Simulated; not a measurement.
# Ni2, PBE: a self-consistent calculation at fixed positions

Program: an electronic-structure code (development build), plane waves with its own PAW datasets. The system is an isolated atom, molecule or cluster in a periodic box.

## Input

Lengths are in Å, energies in eV and positions fractional. Keys for the starting density, mixing and convergence are left out.

```yaml
crystal:
  lattice:
    - [12.185976, 0.0, 0.0]
    - [0.0, 8.525656, 0.0]
    - [0.0, 0.0, 9.567103]
  atoms:
    - { symbol: Ni, position: [0.065428, 0.220409, 0.34276] }
    - { symbol: Ni, position: [0.830534, 0.116207, 0.169438] }
kpoints:
  mp_grid: { grid: [1, 1, 1], shift: [0.0, 0.0, 0.0] }
magnetization:
  spin_polarized: false
scf:
  occupations: { method: fermi_dirac }
  lower_state_search: "off"
hamiltonian:
  pseudopotentials: { kind: paw }
  xc: pbe
basis:
  ecutwfc: 420
```

## Result

- Free energy: -11670.4421 eV per cell, -5835.2210 eV per atom (its zero depends on the PAW datasets)
- Energy extrapolated to zero smearing: -11670.1201 eV per cell
- Valence electrons: 36
- k-points at the start of the run: 1
- Spin: not polarised

Electrons near each atom are the smooth valence density's integral over a sphere (radii in Å: Ni 1.38). The spheres may overlap, only waves up to 11 Å⁻¹ are summed, and the values aren't ionic charges.

| Atom | Electrons |
|---|---|
| Ni 1 | 16.80 |
| Ni 2 | 16.80 |

Long-wave Fourier components of the smooth valence density, as its integral over the cell times exp(-iG·r), in electrons:

| h k l | d, Å | Re | Im |
|---|---|---|---|
| 1 0 0 | 12.186 | 24.8 | 8.40 |
| 0 0 1 | 9.567 | -1.14 | -29.8 |
| 0 1 0 | 8.526 | 16.0 | -28.4 |
| 1 0 1 | 7.525 | 2.82 | -9.50 |
| 1 0 -1 | 7.525 | -11.9 | 31.2 |
| 1 1 0 | 6.986 | 12.3 | -11.0 |
| 1 -1 0 | 6.986 | 5.74 | 30.4 |
| 0 1 1 | 6.365 | -19.2 | -9.87 |
| 0 1 -1 | 6.365 | 27.7 | 17.1 |
| 2 0 0 | 6.093 | 2.68 | 2.05 |
| 1 1 1 | 5.642 | 0.72 | 0.75 |
| 1 1 -1 | 5.642 | 18.2 | 21.9 |
| 1 -1 1 | 5.642 | 18.5 | -4.24 |
| 1 -1 -1 | 5.642 | -32.1 | 4.79 |

This state isn't known to be the ground state.
